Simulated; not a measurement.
# Fe2GdAg3, PBE: a self-consistent calculation at fixed positions

Program: an electronic-structure code (development build), plane waves with its own PAW datasets. The cell is a known structure type with other elements put in, at an estimated volume. It was generated, and needn't be a real material.

## Input

Lengths are in Å, energies in eV and positions fractional. Keys for the starting density, mixing and convergence are left out.

```yaml
crystal:
  lattice:
    - [2.7613031, 4.78271588, 0.0]
    - [-2.7613031, 4.78271588, 0.0]
    - [0.0, 0.0, 4.48655934]
  atoms:
    - { symbol: Fe, position: [0.3333, 0.3334, 0.0] }
    - { symbol: Fe, position: [0.6666, 0.6667, 0.0] }
    - { symbol: Gd, position: [0.0, 0.0, 0.0] }
    - { symbol: Ag, position: [0.5, 0.5, 0.5] }
    - { symbol: Ag, position: [0.5, 0.0, 0.5] }
    - { symbol: Ag, position: [0.0, 0.5, 0.5] }
kpoints:
  mp_grid: { grid: [4, 4, 4], shift: [0.0, 0.0, 0.0] }
magnetization:
  spin_polarized: true
scf:
  occupations: { method: fermi_dirac }
hamiltonian:
  pseudopotentials: { kind: paw }
  xc: pbe
basis:
  ecutwfc: 420
```

## Result

- Free energy: -41063.5753 eV per cell, -6843.9292 eV per atom (its zero depends on the PAW datasets)
- Energy extrapolated to zero smearing: -41063.4262 eV per cell
- Valence electrons: 107
- k-points at the start of the run: 21
- Spin: collinear
- Total spin moment of the cell: about -2.1 μB

Electrons near each atom are the smooth valence density's integral over a sphere (radii in Å: Fe 1.40, Gd 1.40, Ag 1.40). The spheres may overlap, only waves up to 11 Å⁻¹ are summed, and the values aren't ionic charges. The spin moments are the program's own, from other spheres that don't overlap.

| Atom | Electrons | Spin moment, μB |
|---|---|---|
| Fe 1 | 15.27 | 2.84 |
| Fe 2 | 15.27 | 2.84 |
| Gd 3 | 15.62 | -7.16 |
| Ag 4 | 18.18 | -0.01 |
| Ag 5 | 18.19 | -0.01 |
| Ag 6 | 18.19 | -0.01 |

Long-wave Fourier components of the smooth valence density, as its integral over the cell times exp(-iG·r), in electrons:

| h k l | d, Å | Re | Im |
|---|---|---|---|
| 0 1 0 | 4.783 | -15.9 | 0.00 |
| 1 0 0 | 4.783 | -15.9 | 0.00 |
| 1 1 0 | 4.783 | -15.9 | 0.00 |
| 0 0 1 | 4.487 | -6.18 | 0.00 |
| 0 1 1 | 3.272 | 12.6 | 0.00 |
| 0 1 -1 | 3.272 | 12.6 | 0.00 |
| 1 0 1 | 3.272 | 12.6 | 0.00 |
| 1 0 -1 | 3.272 | 12.6 | 0.00 |
| 1 1 1 | 3.272 | 12.6 | 0.00 |
| 1 1 -1 | 3.272 | 12.6 | 0.00 |
| 1 -1 0 | 2.761 | 19.3 | 0.01 |
| 1 2 0 | 2.761 | 19.3 | -0.01 |
| 2 1 0 | 2.761 | 19.3 | 0.01 |
| 0 2 0 | 2.391 | 29.5 | 0.01 |

This state isn't known to be the ground state.
